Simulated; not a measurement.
# F6KAuCs2, PBE: a self-consistent calculation at fixed positions

Program: an electronic-structure code (development build), plane waves with its own PAW datasets. The cell is a known structure type with other elements put in, at an estimated volume. It was generated, and needn't be a real material.

## Input

Lengths are in Å, energies in eV and positions fractional. Keys for the starting density, mixing and convergence are left out.

```yaml
crystal:
  lattice:
    - [0.0, 4.610289, 4.610289]
    - [4.610289, 0.0, 4.610289]
    - [4.610289, 4.610289, 0.0]
  atoms:
    - { symbol: F, position: [0.77, 0.23, 0.23] }
    - { symbol: F, position: [0.23, 0.77, 0.23] }
    - { symbol: F, position: [0.23, 0.77, 0.77] }
    - { symbol: F, position: [0.77, 0.23, 0.77] }
    - { symbol: F, position: [0.23, 0.23, 0.77] }
    - { symbol: F, position: [0.77, 0.77, 0.23] }
    - { symbol: K, position: [0.5, 0.5, 0.5] }
    - { symbol: Au, position: [0.0, 0.0, 0.0] }
    - { symbol: Cs, position: [0.25, 0.25, 0.25] }
    - { symbol: Cs, position: [0.75, 0.75, 0.75] }
kpoints:
  mp_grid: { grid: [4, 4, 4], shift: [0.0, 0.0, 0.0] }
magnetization:
  spin_polarized: false
scf:
  occupations: { method: fermi_dirac, width: 0.0591 }
  lower_state_search: "off"
hamiltonian:
  pseudopotentials: { kind: paw }
  xc: pbe
basis:
  ecutwfc: 420
```

## Result

- Free energy: -30882.6897 eV per cell, -3088.2690 eV per atom (its zero depends on the PAW datasets)
- Energy extrapolated to zero smearing: -30882.6187 eV per cell
- Valence electrons: 88
- k-points at the start of the run: 8
- Spin: not polarised

Electrons near each atom are the smooth valence density's integral over a sphere (radii in Å: F 0.96, K 1.40, Au 1.40, Cs 1.40). The spheres may overlap, only waves up to 11 Å⁻¹ are summed, and the values aren't ionic charges.

| Atom | Electrons |
|---|---|
| F 1 | 6.66 |
| F 2 | 6.66 |
| F 3 | 6.66 |
| F 4 | 6.66 |
| F 5 | 6.66 |
| F 6 | 6.66 |
| K 7 | 7.93 |
| Au 8 | 17.77 |
| Cs 9 | 6.69 |
| Cs 10 | 6.69 |

Long-wave Fourier components of the smooth valence density, as its integral over the cell times exp(-iG·r), in electrons:

| h k l | d, Å | Re | Im |
|---|---|---|---|
| 0 0 1 | 5.324 | 13.6 | 0.00 |
| 0 1 0 | 5.324 | 13.6 | 0.00 |
| 1 0 0 | 5.324 | 13.6 | 0.00 |
| 1 1 1 | 5.324 | 13.6 | 0.00 |
| 0 1 1 | 4.610 | 24.1 | 0.00 |
| 1 0 1 | 4.610 | 24.1 | 0.00 |
| 1 1 0 | 4.610 | 24.1 | 0.00 |
| 1 2 1 | 3.260 | 14.0 | 0.00 |
| 2 1 1 | 3.260 | 14.0 | 0.00 |
| 0 1 -1 | 3.260 | 14.0 | 0.00 |
| 1 0 -1 | 3.260 | 14.0 | 0.00 |
| 1 1 2 | 3.260 | 14.0 | 0.00 |
| 1 -1 0 | 3.260 | 14.0 | 0.00 |
| 0 1 2 | 2.780 | 4.83 | 0.00 |

This state isn't known to be the ground state.
